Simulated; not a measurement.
# Mn2Sr2Sn2, HSE06: a self-consistent calculation at fixed positions

Program: an electronic-structure code (development build), plane waves with its own PAW datasets. The cell is strained, with displaced atoms. It was generated, and needn't be a real material.

## Input

Lengths are in Å, energies in eV and positions fractional. Keys for the starting density, mixing and convergence are left out.

```yaml
crystal:
  lattice:
    - [4.556263, -0.057247, -0.049176]
    - [-0.057247, 4.310893, -0.068809]
    - [-0.081854, -0.114533, 7.726662]
  atoms:
    - { symbol: Mn, position: [0.747795, 0.255651, 0.515735], spin: 4.5 }
    - { symbol: Mn, position: [0.221381, 0.715376, 0.504372], spin: -4.5 }
    - { symbol: Sr, position: [0.229448, 0.23483, 0.158517] }
    - { symbol: Sr, position: [0.722168, 0.73548, 0.837399] }
    - { symbol: Sn, position: [0.245527, 0.291775, 0.699799] }
    - { symbol: Sn, position: [0.758748, 0.760783, 0.292123] }
kpoints:
  mp_grid: { grid: [2, 3, 1], shift: [0, 0, 0] }
magnetization:
  spin_polarized: true
scf:
  occupations: { method: fermi_dirac }
hamiltonian:
  pseudopotentials: { kind: paw }
  xc: hse06
basis:
  ecutwfc: 420
```

## Result

The hybrid ran on the mesh above. Its free energy and density were then corrected to a 4×4×3 mesh, by adding the change that a PBE run showed between the two meshes.

- Free energy: -26948.1273 eV per cell, -4491.3546 eV per atom (its zero depends on the PAW datasets)
- Valence electrons: 78
- k-points at the start of the run: 4
- Spin: collinear
- Total spin moment of the cell: about -0.1 μB

Electrons near each atom are the smooth valence density's integral over a sphere (radii in Å: Mn 1.40, Sr 1.40, Sn 1.40). The spheres may overlap, only waves up to 11 Å⁻¹ are summed, and the values aren't ionic charges. The spin moments are the program's own, from other spheres that don't overlap.

| Atom | Electrons | Spin moment, μB |
|---|---|---|
| Mn 1 | 14.14 | 4.16 |
| Mn 2 | 14.21 | -3.98 |
| Sr 3 | 8.06 | -0.02 |
| Sr 4 | 8.09 | 0.01 |
| Sn 5 | 12.66 | 0.01 |
| Sn 6 | 12.52 | -0.02 |

Long-wave Fourier components of the smooth valence density, as its integral over the cell times exp(-iG·r), in electrons:

| h k l | d, Å | Re | Im |
|---|---|---|---|
| 0 0 1 | 7.722 | -26.2 | 1.69 |
| 1 0 0 | 4.554 | 2.66 | 0.15 |
| 0 1 0 | 4.308 | -5.15 | 0.06 |
| 1 0 -1 | 3.961 | -10.7 | 2.00 |
| 1 0 1 | 3.886 | 6.00 | -1.57 |
| 0 0 2 | 3.861 | 1.24 | -3.93 |
| 0 1 -1 | 3.813 | -5.96 | 4.63 |
| 0 1 1 | 3.713 | 13.0 | -3.60 |
| 1 -1 0 | 3.172 | 5.36 | 3.04 |
| 1 1 0 | 3.089 | -5.60 | 4.56 |
| 1 0 -2 | 2.978 | 16.8 | 0.56 |
| 1 -1 1 | 2.942 | 18.4 | -2.02 |
| 1 -1 -1 | 2.926 | 22.9 | 1.32 |
| 0 1 -2 | 2.921 | 16.6 | -1.89 |

This state isn't known to be the ground state.
